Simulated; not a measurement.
# K2Sn2As2, PBE with spin-orbit coupling: a self-consistent calculation at fixed positions

Program: an electronic-structure code (development build), plane waves with its own PAW datasets. The cell is a known structure type with other elements put in, at an estimated volume. It was generated, and needn't be a real material.

## Input

Lengths are in Å, energies in eV and positions fractional. Keys for the starting density, mixing and convergence are left out.

```yaml
crystal:
  lattice:
    - [2.092123, 3.623663, 0.0]
    - [-2.092123, 3.623663, 0.0]
    - [0.0, 0.0, 12.640272]
  atoms:
    - { symbol: K, position: [0.3333, 0.3334, 0.7018] }
    - { symbol: K, position: [0.6666, 0.6667, 0.2018] }
    - { symbol: Sn, position: [0.0, 0.0, 0.0] }
    - { symbol: Sn, position: [0.0, 0.0, 0.5] }
    - { symbol: As, position: [0.3333, 0.3334, 0.3923] }
    - { symbol: As, position: [0.6666, 0.6667, 0.8923] }
kpoints:
  mp_grid: { grid: [5, 5, 2], shift: [0.0, 0.0, 0.5] }
magnetization:
  noncollinear: true
  spin_orbit: true
scf:
  occupations: { method: fermi_dirac }
hamiltonian:
  pseudopotentials: { kind: paw_fr }
  xc: pbe
basis:
  ecutwfc: 420
```

## Result

- Free energy: -24843.1604 eV per cell, -4140.5267 eV per atom (its zero depends on the PAW datasets)
- Energy extrapolated to zero smearing: -24843.1590 eV per cell
- Valence electrons: 76
- k-points at the start of the run: 15
- Spin: spinor wavefunctions, with every site's spin moment under 0.01 μB

Electrons near each atom are the smooth valence density's integral over a sphere (radii in Å: K 1.40, Sn 1.40, As 1.40). The spheres may overlap, only waves up to 11 Å⁻¹ are summed, and the values aren't ionic charges.

| Atom | Electrons |
|---|---|
| K 1 | 7.84 |
| K 2 | 7.84 |
| Sn 3 | 12.21 |
| Sn 4 | 12.21 |
| As 5 | 14.00 |
| As 6 | 14.00 |

Long-wave Fourier components of the smooth valence density, as its integral over the cell times exp(-iG·r), in electrons:

| h k l | d, Å | Re | Im |
|---|---|---|---|
| 0 0 2 | 6.320 | 17.6 | 17.9 |
| 0 1 0 | 3.624 | 1.78 | 0.01 |
| 1 0 0 | 3.624 | 1.78 | -0.01 |
| 1 1 0 | 3.624 | 1.79 | 0.00 |
| 0 1 1 | 3.483 | -2.59 | 17.9 |
| 0 1 -1 | 3.483 | 2.60 | 17.9 |
| 1 0 1 | 3.483 | -2.60 | 17.9 |
| 1 0 -1 | 3.483 | 2.59 | 17.9 |
| 1 1 1 | 3.483 | 2.59 | -17.9 |
| 1 1 -1 | 3.483 | -2.59 | -17.9 |
| 0 0 4 | 3.160 | 1.71 | 18.3 |
| 0 1 2 | 3.144 | 19.0 | -7.32 |
| 0 1 -2 | 3.144 | 19.0 | 7.32 |
| 1 0 2 | 3.144 | 19.0 | -7.32 |

This state isn't known to be the ground state.
